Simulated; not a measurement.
# TiGaCo2, r2SCAN: a self-consistent calculation at fixed positions

Program: an electronic-structure code (development build), plane waves with its own PAW datasets. The cell is strained, with displaced atoms. It was generated, and needn't be a real material.

## Input

Lengths are in Å, energies in eV and positions fractional. Keys for the starting density, mixing and convergence are left out.

```yaml
crystal:
  lattice:
    - [-0.032841, 2.830387, 2.824729]
    - [2.828649, -0.014778, 2.806666]
    - [2.821203, 2.804878, -0.007332]
  atoms:
    - { symbol: Ti, position: [0.509695, 0.496579, 0.503436] }
    - { symbol: Ga, position: [0.986588, 0.002377, 0.997427] }
    - { symbol: Co, position: [0.23961, 0.259218, 0.233183] }
    - { symbol: Co, position: [0.770992, 0.764184, 0.719742] }
kpoints:
  mp_grid: { grid: [6, 6, 6], shift: [0.0, 0.5, 0.5] }
magnetization:
  spin_polarized: false
scf:
  occupations: { method: fermi_dirac }
  lower_state_search: "off"
hamiltonian:
  pseudopotentials: { kind: paw }
  xc: r2scan
basis:
  ecutwfc: 500
```

## Result

- Free energy: -16559.2396 eV per cell, -4139.8099 eV per atom (its zero depends on the PAW datasets)
- Energy extrapolated to zero smearing: -16559.1846 eV per cell
- Valence electrons: 59
- k-points at the start of the run: 108
- Spin: not polarised

Electrons near each atom are the smooth valence density's integral over a sphere (radii in Å: Ti 1.40, Ga 1.40, Co 1.39). The spheres may overlap, only waves up to 11 Å⁻¹ are summed, and the values aren't ionic charges.

| Atom | Electrons |
|---|---|
| Ti 1 | 11.50 |
| Ga 2 | 12.76 |
| Co 3 | 17.21 |
| Co 4 | 17.22 |

Long-wave Fourier components of the smooth valence density, as the integral over the cell of the density times exp(-iG·r), in electrons:

| h k l | d, Å | Re | Im |
|---|---|---|---|
| 1 0 0 | 3.295 | 4.34 | 1.20 |
| 0 1 0 | 3.268 | 2.16 | -0.34 |
| 0 0 1 | 3.256 | 0.63 | 0.16 |
| 1 1 1 | 3.245 | -0.18 | 1.22 |
| 0 1 1 | 2.841 | -8.70 | -1.83 |
| 1 0 1 | 2.825 | -8.63 | -2.51 |
| 1 1 0 | 2.819 | -8.49 | 2.95 |
| 1 -1 0 | 2.018 | 30.9 | 1.07 |
| 1 0 -1 | 2.010 | 30.4 | -3.15 |
| 2 1 1 | 1.999 | 30.4 | 0.74 |
| 1 2 1 | 1.992 | 30.6 | -0.32 |
| 0 1 -1 | 1.992 | 30.2 | -4.19 |
| 1 1 2 | 1.989 | 30.2 | 3.88 |
| 1 -1 -1 | 1.723 | 0.21 | 0.96 |

This state isn't known to be the ground state. Spin polarisation was switched off, and a magnetic state may lie much lower.
